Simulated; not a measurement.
# Pd5I2Al, PBE: a self-consistent calculation at fixed positions

Program: an electronic-structure code (development build), plane waves with its own PAW datasets. The cell matches entry 1527794 of the Crystallography Open Database, at 1.047 times its volume per atom.

## Input

Lengths are in Å, energies in eV and positions fractional. Keys for the starting density, mixing and convergence are left out.

```yaml
crystal:
  lattice:
    - [0.0, 4.114918, 0.0]
    - [4.114918, 0.0, 0.0]
    - [2.057459, 2.057459, -9.931353]
  atoms:
    - { symbol: Pd, position: [0.0, 0.0, 0.0] }
    - { symbol: I, position: [0.18277, 0.18277, 0.63446] }
    - { symbol: I, position: [0.81723, 0.81723, 0.36554] }
    - { symbol: Pd, position: [0.58894, 0.08894, 0.82212] }
    - { symbol: Pd, position: [0.08894, 0.58894, 0.82212] }
    - { symbol: Pd, position: [0.41106, 0.91106, 0.17788] }
    - { symbol: Pd, position: [0.91106, 0.41106, 0.17788] }
    - { symbol: Al, position: [0.5, 0.5, 0.0] }
kpoints:
  mp_grid: { grid: [5, 5, 2], shift: [0.0, 0.0, 0.0] }
magnetization:
  spin_polarized: false
scf:
  occupations: { method: fermi_dirac }
  lower_state_search: "off"
hamiltonian:
  pseudopotentials: { kind: paw }
  xc: pbe
basis:
  ecutwfc: 420
```

## Result

- Free energy: -50430.9669 eV per cell, -6303.8709 eV per atom (its zero depends on the PAW datasets)
- Energy extrapolated to zero smearing: -50430.9162 eV per cell
- Valence electrons: 127
- k-points at the start of the run: 18
- Spin: not polarised

Electrons near each atom are the smooth valence density's integral over a sphere (radii in Å: Pd 1.40, I 1.40, Al 1.40). The spheres may overlap, only waves up to 11 Å⁻¹ are summed, and the values aren't ionic charges.

| Atom | Electrons |
|---|---|
| Pd 1 | 17.38 |
| I 2 | 15.09 |
| I 3 | 15.09 |
| Pd 4 | 17.31 |
| Pd 5 | 17.31 |
| Pd 6 | 17.31 |
| Pd 7 | 17.31 |
| Al 8 | 2.10 |

Long-wave Fourier components of the smooth valence density, as its integral over the cell times exp(-iG·r), in electrons:

| h k l | d, Å | Re | Im |
|---|---|---|---|
| 0 0 1 | 9.931 | 28.7 | 0.00 |
| 0 0 2 | 4.966 | -23.9 | 0.00 |
| 0 1 0 | 4.029 | 22.9 | 0.00 |
| 0 1 1 | 4.029 | 22.9 | 0.00 |
| 1 0 0 | 4.029 | 22.9 | 0.00 |
| 1 0 1 | 4.029 | 22.9 | 0.00 |
| 0 1 2 | 3.495 | -9.45 | 0.00 |
| 0 1 -1 | 3.495 | -9.45 | 0.00 |
| 1 0 2 | 3.495 | -9.45 | 0.00 |
| 1 0 -1 | 3.495 | -9.45 | 0.00 |
| 0 0 3 | 3.311 | -17.8 | 0.00 |
| 1 1 1 | 2.910 | -14.1 | 0.00 |
| 1 -1 0 | 2.910 | -14.1 | 0.00 |
| 0 1 3 | 2.858 | 27.4 | 0.00 |

This state isn't known to be the ground state.
